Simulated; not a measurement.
# Ca4Mg8Bi8, a composed functional: a self-consistent calculation at fixed positions

Program: an electronic-structure code (development build), plane waves with its own PAW datasets. The cell is a slab in vacuum. It was generated, and needn't be a real material.

## Input

Lengths are in Å, energies in eV and positions fractional. Keys for the starting density, mixing and convergence are left out.

```yaml
crystal:
  lattice:
    - [4.726834, 0.0, 0.0]
    - [-2.325929, 4.104233, 0.0]
    - [0.0, 0.0, 41.240445]
  atoms:
    - { symbol: Ca, position: [0.917922, 0.025661, 0.156979] }
    - { symbol: Ca, position: [0.972654, 0.040299, 0.338821] }
    - { symbol: Ca, position: [0.887058, 0.099799, 0.527567] }
    - { symbol: Ca, position: [0.830543, 0.194429, 0.705662] }
    - { symbol: Mg, position: [0.331358, 0.686228, 0.09754] }
    - { symbol: Mg, position: [0.323502, 0.706249, 0.278271] }
    - { symbol: Mg, position: [0.218021, 0.777438, 0.456371] }
    - { symbol: Mg, position: [0.186919, 0.784761, 0.640956] }
    - { symbol: Mg, position: [0.625278, 0.287158, 0.043769] }
    - { symbol: Mg, position: [0.653307, 0.404978, 0.226472] }
    - { symbol: Mg, position: [0.557694, 0.432129, 0.411681] }
    - { symbol: Mg, position: [0.569343, 0.514541, 0.590329] }
    - { symbol: Bi, position: [0.37283, 0.76002, 0.016274] }
    - { symbol: Bi, position: [0.321988, 0.732081, 0.202826] }
    - { symbol: Bi, position: [0.304186, 0.828227, 0.395145] }
    - { symbol: Bi, position: [0.260573, 0.868877, 0.570711] }
    - { symbol: Bi, position: [0.570162, 0.368287, 0.120925] }
    - { symbol: Bi, position: [0.625809, 0.487933, 0.295909] }
    - { symbol: Bi, position: [0.515957, 0.442823, 0.487603] }
    - { symbol: Bi, position: [0.487218, 0.489972, 0.66944] }
kpoints:
  mp_grid: { grid: [5, 5, 1], shift: [0.0, 0.0, 0.0] }
magnetization:
  spin_polarized: false
scf:
  occupations: { method: fermi_dirac }
  lower_state_search: "off"
hamiltonian:
  pseudopotentials: { kind: paw }
  xc: { exchange: rpbe, correlation: none }
basis:
  ecutwfc: 420
```

## Result

- Free energy: -120696.4065 eV per cell, -6034.8203 eV per atom (its zero depends on the PAW datasets)
- Energy extrapolated to zero smearing: -120696.3205 eV per cell
- Valence electrons: 240
- k-points at the start of the run: 13
- Spin: not polarised

Electrons near each atom are the smooth valence density's integral over a sphere (radii in Å: Ca 1.40, Mg 1.40, Bi 1.40). The spheres may overlap, only waves up to 11 Å⁻¹ are summed, and the values aren't ionic charges.

| Atom | Electrons |
|---|---|
| Ca 1 | 8.46 |
| Ca 2 | 8.41 |
| Ca 3 | 8.45 |
| Ca 4 | 8.38 |
| Mg 5 | 8.96 |
| Mg 6 | 9.19 |
| Mg 7 | 8.98 |
| Mg 8 | 8.89 |
| Mg 9 | 8.96 |
| Mg 10 | 8.89 |
| Mg 11 | 8.98 |
| Mg 12 | 8.90 |
| Bi 13 | 12.88 |
| Bi 14 | 13.06 |
| Bi 15 | 13.18 |
| Bi 16 | 13.12 |
| Bi 17 | 13.16 |
| Bi 18 | 13.24 |
| Bi 19 | 13.07 |
| Bi 20 | 13.09 |

Long-wave Fourier components of the smooth valence density, as its integral over the cell times exp(-iG·r), in electrons:

| h k l | d, Å | Re | Im |
|---|---|---|---|
| 0 0 1 | 41.240 | -49.3 | -59.7 |
| 0 0 2 | 20.620 | 11.3 | -52.6 |
| 0 0 3 | 13.747 | 14.6 | -6.52 |
| 0 0 4 | 10.310 | -3.18 | 2.05 |
| 0 0 5 | 8.248 | -3.31 | -20.5 |
| 0 0 6 | 6.873 | 7.37 | -6.27 |
| 0 0 7 | 5.891 | 21.3 | 6.16 |
| 0 0 8 | 5.155 | -6.36 | -14.3 |
| 0 0 9 | 4.582 | 12.3 | -11.3 |
| 0 0 10 | 4.124 | 33.4 | -2.38 |
| 1 0 0 | 4.112 | -60.2 | -21.0 |
| 0 1 0 | 4.104 | -30.6 | 27.5 |
| 1 0 1 | 4.092 | -3.20 | 31.0 |
| 1 0 -1 | 4.092 | 2.21 | -7.71 |

This state isn't known to be the ground state.
